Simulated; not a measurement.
# Lu2Si2Al, a composed functional: a self-consistent calculation at fixed positions

Program: an electronic-structure code (development build), plane waves with its own PAW datasets. The cell matches entry 1526754 of the Crystallography Open Database, at 1.017 times its volume per atom.

## Input

Lengths are in Å, energies in eV and positions fractional. Keys for the starting density, mixing and convergence are left out.

```yaml
crystal:
  lattice:
    - [0.0, 0.0, 4.023966]
    - [4.232154, -2.84725, 2.011983]
    - [4.232154, 2.84725, -2.011983]
  atoms:
    - { symbol: Lu, position: [0.5, 0.71113, 0.71113] }
    - { symbol: Lu, position: [0.5, 0.28887, 0.28887] }
    - { symbol: Si, position: [0.7893, 0.7107, 0.2893] }
    - { symbol: Si, position: [0.2107, 0.2893, 0.7107] }
    - { symbol: Al, position: [0.0, 0.0, 0.0] }
kpoints:
  mp_grid: { grid: [3, 2, 2], shift: [0, 0, 0] }
magnetization:
  spin_polarized: false
scf:
  occupations: { method: fermi_dirac }
hamiltonian:
  pseudopotentials: { kind: paw }
  xc: { exchange: pbe, correlation: pbe, exx: { coeff: 0.412 } }
basis:
  ecutwfc: 420
```

## Result

The hybrid ran on the mesh above. Its free energy and density were then corrected to a 6×4×4 mesh, by adding the change that a PBE run showed between the two meshes.

- Free energy: -31272.9137 eV per cell, -6254.5827 eV per atom (its zero depends on the PAW datasets)
- Valence electrons: 61
- k-points at the start of the run: 6
- Spin: not polarised

Electrons near each atom are the smooth valence density's integral over a sphere (radii in Å: Lu 1.40, Si 1.40, Al 1.40). The spheres may overlap, only waves up to 11 Å⁻¹ are summed, and the values aren't ionic charges.

| Atom | Electrons |
|---|---|
| Lu 1 | 22.87 |
| Lu 2 | 22.87 |
| Si 3 | 3.54 |
| Si 4 | 3.54 |
| Al 5 | 2.17 |

Long-wave Fourier components of the smooth valence density, as its integral over the cell times exp(-iG·r), in electrons:

| h k l | d, Å | Re | Im |
|---|---|---|---|
| 0 0 1 | 4.725 | -9.76 | 0.00 |
| 0 1 0 | 4.725 | -9.76 | 0.00 |
| 0 1 1 | 4.232 | -30.1 | 0.00 |
| 1 0 -1 | 3.634 | 6.71 | 0.00 |
| 1 1 0 | 3.634 | 6.71 | 0.00 |
| 1 0 0 | 3.286 | -34.7 | 0.00 |
| 1 1 -1 | 3.286 | -34.6 | 0.00 |
| 0 1 -1 | 2.847 | 31.9 | 0.00 |
| 1 0 -2 | 2.596 | 28.1 | 0.00 |
| 1 1 1 | 2.596 | 28.1 | 0.00 |
| 1 2 0 | 2.596 | 28.1 | 0.00 |
| 1 -1 -1 | 2.596 | 28.1 | 0.00 |
| 0 1 2 | 2.528 | 20.3 | 0.00 |
| 0 2 1 | 2.528 | 20.3 | 0.00 |

This state isn't known to be the ground state.
